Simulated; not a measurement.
# SmPd3, PBE: a self-consistent calculation at fixed positions

Program: an electronic-structure code (development build), plane waves with its own PAW datasets. The cell matches entry 1538047 of the Crystallography Open Database, at 1.046 times its volume per atom.

## Input

Lengths are in Å, energies in eV and positions fractional. Keys for the starting density, mixing and convergence are left out.

```yaml
crystal:
  lattice:
    - [4.16906323, 0.0, 0.0]
    - [0.0, 4.16906323, 0.0]
    - [0.0, 0.0, 4.16906323]
  symmetry: { detect: false, time_reversal: true }
  atoms:
    - { symbol: Sm, position: [0.0, 0.0, 0.0], spin: 5.0 }
    - { symbol: Pd, position: [0.0, 0.5, 0.5], spin: 1.0 }
    - { symbol: Pd, position: [0.5, 0.0, 0.5], spin: 1.0 }
    - { symbol: Pd, position: [0.5, 0.5, 0.0], spin: 1.0 }
kpoints:
  mp_grid: { grid: [4, 4, 4], shift: [0.0, 0.0, 0.0] }
magnetization:
  spin_polarized: true
scf:
  occupations: { method: fermi_dirac }
  lower_state_search: standard
hamiltonian:
  pseudopotentials: { kind: paw }
  xc: pbe
basis:
  ecutwfc: 420
```

## Result

- Free energy: -29165.7424 eV per cell, -7291.4356 eV per atom (its zero depends on the PAW datasets)
- Energy extrapolated to zero smearing: -29165.6138 eV per cell
- Valence electrons: 70
- k-points at the start of the run: 36
- Spin: collinear
- Total spin moment of the cell: about 5.3 μB

Electrons near each atom are the smooth valence density's integral over a sphere (radii in Å: Sm 1.40, Pd 1.40). The spheres may overlap, only waves up to 11 Å⁻¹ are summed, and the values aren't ionic charges. The spin moments are the program's own, from other spheres that don't overlap.

| Atom | Electrons | Spin moment, μB |
|---|---|---|
| Sm 1 | 13.86 | 5.31 |
| Pd 2 | 17.27 | -0.05 |
| Pd 3 | 17.27 | -0.05 |
| Pd 4 | 17.27 | -0.05 |

Long-wave Fourier components of the smooth valence density, as its integral over the cell times exp(-iG·r), in electrons:

| h k l | d, Å | Re | Im |
|---|---|---|---|
| 0 0 1 | 4.169 | -3.02 | 0.00 |
| 0 1 0 | 4.169 | -3.02 | 0.00 |
| 1 0 0 | 4.169 | -3.02 | 0.00 |
| 0 1 1 | 2.948 | -2.95 | 0.00 |
| 0 1 -1 | 2.948 | -2.95 | 0.00 |
| 1 0 1 | 2.948 | -2.95 | 0.00 |
| 1 0 -1 | 2.948 | -2.95 | 0.00 |
| 1 1 0 | 2.948 | -2.95 | 0.00 |
| 1 -1 0 | 2.948 | -2.95 | 0.00 |
| 1 1 1 | 2.407 | 35.1 | 0.00 |
| 1 1 -1 | 2.407 | 35.1 | 0.00 |
| 1 -1 1 | 2.407 | 35.1 | 0.00 |
| 1 -1 -1 | 2.407 | 35.1 | 0.00 |
| 0 0 2 | 2.084 | 29.1 | 0.00 |

This state isn't known to be the ground state. An open f shell has many self-consistent states, and a run often ends in a higher one.
